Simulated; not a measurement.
# K4Lu2F10, a composed functional: a self-consistent calculation at fixed positions

Program: an electronic-structure code (development build), plane waves with its own PAW datasets. The cell is a known structure type with other elements put in, at an estimated volume. It was generated, and needn't be a real material.

## Input

Lengths are in Å, energies in eV and positions fractional. Keys for the starting density, mixing and convergence are left out.

```yaml
crystal:
  lattice:
    - [0.0, 5.881785, 0.0]
    - [6.718059, -2.940892, 0.0]
    - [3.550582, 0.0, -6.610442]
  atoms:
    - { symbol: K, position: [0.4773, 0.9546, 0.2484] }
    - { symbol: K, position: [0.5227, 0.0454, 0.7516] }
    - { symbol: K, position: [0.1661, 0.3322, 0.2303] }
    - { symbol: K, position: [0.8339, 0.6678, 0.7697] }
    - { symbol: Lu, position: [0.1876, 0.3752, 0.7189] }
    - { symbol: Lu, position: [0.8124, 0.6248, 0.2811] }
    - { symbol: F, position: [0.5, 0.5, 0.5] }
    - { symbol: F, position: [0.0, 0.5, 0.5] }
    - { symbol: F, position: [0.0571, 0.1142, 0.6723] }
    - { symbol: F, position: [0.9429, 0.8858, 0.3277] }
    - { symbol: F, position: [0.3397, 0.6794, 0.6931] }
    - { symbol: F, position: [0.6603, 0.3206, 0.3069] }
    - { symbol: F, position: [0.3772, 0.2808, 0.9096] }
    - { symbol: F, position: [0.0964, 0.7192, 0.0904] }
    - { symbol: F, position: [0.6228, 0.7192, 0.0904] }
    - { symbol: F, position: [0.9036, 0.2808, 0.9096] }
kpoints:
  mp_grid: { grid: [4, 3, 3], shift: [0.5, 0.0, 0.5] }
magnetization:
  spin_polarized: false
scf:
  occupations: { method: fermi_dirac }
  lower_state_search: "off"
hamiltonian:
  pseudopotentials: { kind: paw }
  xc: { exchange: { pbe: 0.11, rpbe: 0.89 }, correlation: pbesol }
basis:
  ecutwfc: 420
```

## Result

- Free energy: -43833.8564 eV per cell, -2739.6160 eV per atom (its zero depends on the PAW datasets)
- Energy extrapolated to zero smearing: -43833.8564 eV per cell
- Valence electrons: 156
- k-points at the start of the run: 18
- Spin: not polarised

Electrons near each atom are the smooth valence density's integral over a sphere (radii in Å: K 1.40, Lu 1.40, F 0.96). The spheres may overlap, only waves up to 11 Å⁻¹ are summed, and the values aren't ionic charges.

| Atom | Electrons |
|---|---|
| K 1 | 7.82 |
| K 2 | 7.82 |
| K 3 | 7.82 |
| K 4 | 7.82 |
| Lu 5 | 24.32 |
| Lu 6 | 24.32 |
| F 7 | 6.83 |
| F 8 | 6.83 |
| F 9 | 6.79 |
| F 10 | 6.79 |
| F 11 | 6.79 |
| F 12 | 6.79 |
| F 13 | 6.82 |
| F 14 | 6.82 |
| F 15 | 6.82 |
| F 16 | 6.82 |

Long-wave Fourier components of the smooth valence density, as its integral over the cell times exp(-iG·r), in electrons:

| h k l | d, Å | Re | Im |
|---|---|---|---|
| 0 0 1 | 6.610 | -8.48 | 0.00 |
| 0 1 1 | 6.059 | 44.4 | 0.00 |
| 0 1 0 | 5.918 | -38.6 | 0.00 |
| 1 0 0 | 5.267 | 16.3 | 0.00 |
| 1 -1 0 | 5.267 | 16.3 | 0.00 |
| 1 -1 -1 | 4.621 | 34.8 | 0.00 |
| 1 0 1 | 4.621 | 34.8 | 0.00 |
| 1 0 -1 | 3.752 | -41.5 | 0.00 |
| 1 -1 1 | 3.752 | -41.5 | 0.00 |
| 0 1 2 | 3.734 | 13.6 | 0.00 |
| 0 1 -1 | 3.636 | -18.7 | 0.00 |
| 1 -2 -1 | 3.541 | -11.0 | 0.00 |
| 1 1 1 | 3.541 | -11.0 | 0.00 |
| 0 2 1 | 3.358 | -35.3 | 0.00 |

This state isn't known to be the ground state.
